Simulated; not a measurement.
# B2Na2P4K3, a composed functional: a self-consistent calculation at fixed positions

Program: an electronic-structure code (development build), plane waves with its own PAW datasets. The cell is a crystal's, with a point defect. It was generated, and needn't be a real material.

## Input

Lengths are in Å, energies in eV and positions fractional. Keys for the starting density, mixing and convergence are left out.

```yaml
crystal:
  lattice:
    - [-0.030058, 5.033836, -0.013816]
    - [6.29479, -2.554652, 0.002901]
    - [-0.072174, 2.54594, -10.461763]
  atoms:
    - { symbol: B, position: [0.533466, 0.000185, 0.002855] }
    - { symbol: Na, position: [0.284366, 0.448302, 0.856191] }
    - { symbol: Na, position: [0.66959, 0.520375, 0.125614] }
    - { symbol: P, position: [0.474392, 0.29802, 0.37921] }
    - { symbol: P, position: [0.501734, 0.677337, 0.63599] }
    - { symbol: K, position: [0.009256, 0.854469, 0.822657] }
    - { symbol: K, position: [0.018123, 0.153166, 0.186097] }
    - { symbol: B, position: [0.505108, 0.487891, 0.49972] }
    - { symbol: P, position: [0.350659, 0.768124, 0.078046] }
    - { symbol: P, position: [0.620322, 0.221483, 0.919555] }
    - { symbol: K, position: [0.840877, 0.222808, 0.580112] }
kpoints:
  mp_grid: { grid: [4, 3, 2], shift: [0.0, 0.5, 0.0] }
magnetization:
  spin_polarized: false
scf:
  occupations: { method: fermi_dirac, width: 0.0926 }
  lower_state_search: "off"
hamiltonian:
  pseudopotentials: { kind: paw }
  xc:
    exchange: { pbe: { weight: 1.0, kappa: 0.59, mu: 0.1646 } }
    correlation: { pbe: { weight: 1.0, beta: 0.078 } }
basis:
  ecutwfc: 420
```

## Result

- Free energy: -10797.6931 eV per cell, -981.6085 eV per atom (its zero depends on the PAW datasets)
- Energy extrapolated to zero smearing: -10797.6116 eV per cell
- Valence electrons: 71
- k-points at the start of the run: 14
- Spin: not polarised

Electrons near each atom are the smooth valence density's integral over a sphere (radii in Å: B 1.15, Na 1.40, P 1.39, K 1.40). The spheres may overlap, only waves up to 11 Å⁻¹ are summed, and the values aren't ionic charges.

| Atom | Electrons |
|---|---|
| B 1 | 3.38 |
| Na 2 | 8.30 |
| Na 3 | 8.27 |
| P 4 | 4.67 |
| P 5 | 4.49 |
| K 6 | 7.82 |
| K 7 | 7.81 |
| B 8 | 2.99 |
| P 9 | 4.78 |
| P 10 | 4.80 |
| K 11 | 7.82 |

Long-wave Fourier components of the smooth valence density, as its integral over the cell times exp(-iG·r), in electrons:

| h k l | d, Å | Re | Im |
|---|---|---|---|
| 0 0 1 | 10.455 | 12.8 | 4.81 |
| 0 1 0 | 6.279 | -7.45 | -9.50 |
| 0 1 -1 | 5.394 | 5.79 | 6.14 |
| 0 1 1 | 5.372 | -5.92 | 6.11 |
| 0 0 2 | 5.227 | 1.15 | -5.56 |
| 1 -1 1 | 4.585 | -2.69 | -7.05 |
| 1 -1 0 | 4.571 | 8.89 | 4.25 |
| 1 0 1 | 4.545 | 4.04 | -2.36 |
| 1 0 0 | 4.539 | -3.80 | 3.23 |
| 0 1 -2 | 4.027 | -2.60 | -3.36 |
| 0 1 2 | 4.008 | -1.11 | -2.26 |
| 1 -1 2 | 3.905 | -4.44 | 3.34 |
| 1 -1 -1 | 3.880 | 7.42 | -1.00 |
| 1 0 2 | 3.876 | 3.24 | 4.60 |

This state isn't known to be the ground state.
